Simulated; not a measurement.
# Ca2Br2F2, a composed functional: a self-consistent calculation at fixed positions

Program: an electronic-structure code (development build), plane waves with its own PAW datasets. The cell is a known structure type with other elements put in, then strained and with its atoms displaced. It was generated, and needn't be a real material.

## Input

Lengths are in Å, energies in eV and positions fractional. Keys for the starting density, mixing and convergence are left out.

```yaml
crystal:
  lattice:
    - [3.922664, -0.01835, -0.043269]
    - [-0.01835, 4.018632, 0.022156]
    - [-0.07576, 0.038793, 6.916137]
  atoms:
    - { symbol: Ca, position: [0.230606, 0.250144, 0.185535] }
    - { symbol: Ca, position: [0.761181, 0.753311, 0.778883] }
    - { symbol: Br, position: [0.244576, 0.253005, 0.655311] }
    - { symbol: Br, position: [0.744759, 0.73416, 0.359869] }
    - { symbol: F, position: [0.754174, 0.24733, 0.00398] }
    - { symbol: F, position: [0.240504, 0.717001, 0.00943] }
kpoints:
  mp_grid: { grid: [5, 5, 3], shift: [0.0, 0.0, 0.0] }
magnetization:
  spin_polarized: false
scf:
  occupations: { method: tetrahedron }
  lower_state_search: "off"
hamiltonian:
  pseudopotentials: { kind: paw }
  xc: { exchange: r2scan, correlation: pbe }
basis:
  ecutwfc: 500
```

## Result

- Free energy: -10861.5038 eV per cell, -1810.2506 eV per atom (its zero depends on the PAW datasets)
- Valence electrons: 48
- k-points at the start of the run: 38
- Spin: not polarised

Electrons near each atom are the smooth valence density's integral over a sphere (radii in Å: Ca 1.40, Br 1.40, F 0.96). The spheres may overlap, only waves up to 11 Å⁻¹ are summed, and the values aren't ionic charges.

| Atom | Electrons |
|---|---|
| Ca 1 | 8.44 |
| Ca 2 | 8.36 |
| Br 3 | 6.26 |
| Br 4 | 6.25 |
| F 5 | 6.77 |
| F 6 | 6.77 |

Long-wave Fourier components of the smooth valence density, as the integral over the cell of the density times exp(-iG·r), in electrons:

| h k l | d, Å | Re | Im |
|---|---|---|---|
| 0 0 1 | 6.915 | 11.3 | 0.29 |
| 0 1 0 | 4.018 | -1.56 | -0.15 |
| 1 0 0 | 3.922 | 1.84 | 0.05 |
| 0 1 1 | 3.491 | -6.60 | -1.34 |
| 0 1 -1 | 3.458 | 4.92 | -2.19 |
| 0 0 2 | 3.457 | -0.31 | -3.12 |
| 1 0 -1 | 3.444 | 7.00 | -1.51 |
| 1 0 1 | 3.380 | -5.21 | -1.66 |
| 1 -1 0 | 2.819 | 5.03 | 1.38 |
| 1 1 0 | 2.794 | -4.99 | 0.84 |
| 0 1 2 | 2.635 | -10.3 | -0.94 |
| 1 -1 -1 | 2.632 | -10.7 | 0.29 |
| 1 0 -2 | 2.622 | 9.50 | -0.27 |
| 0 1 -2 | 2.607 | 8.07 | -0.91 |

This state isn't known to be the ground state.
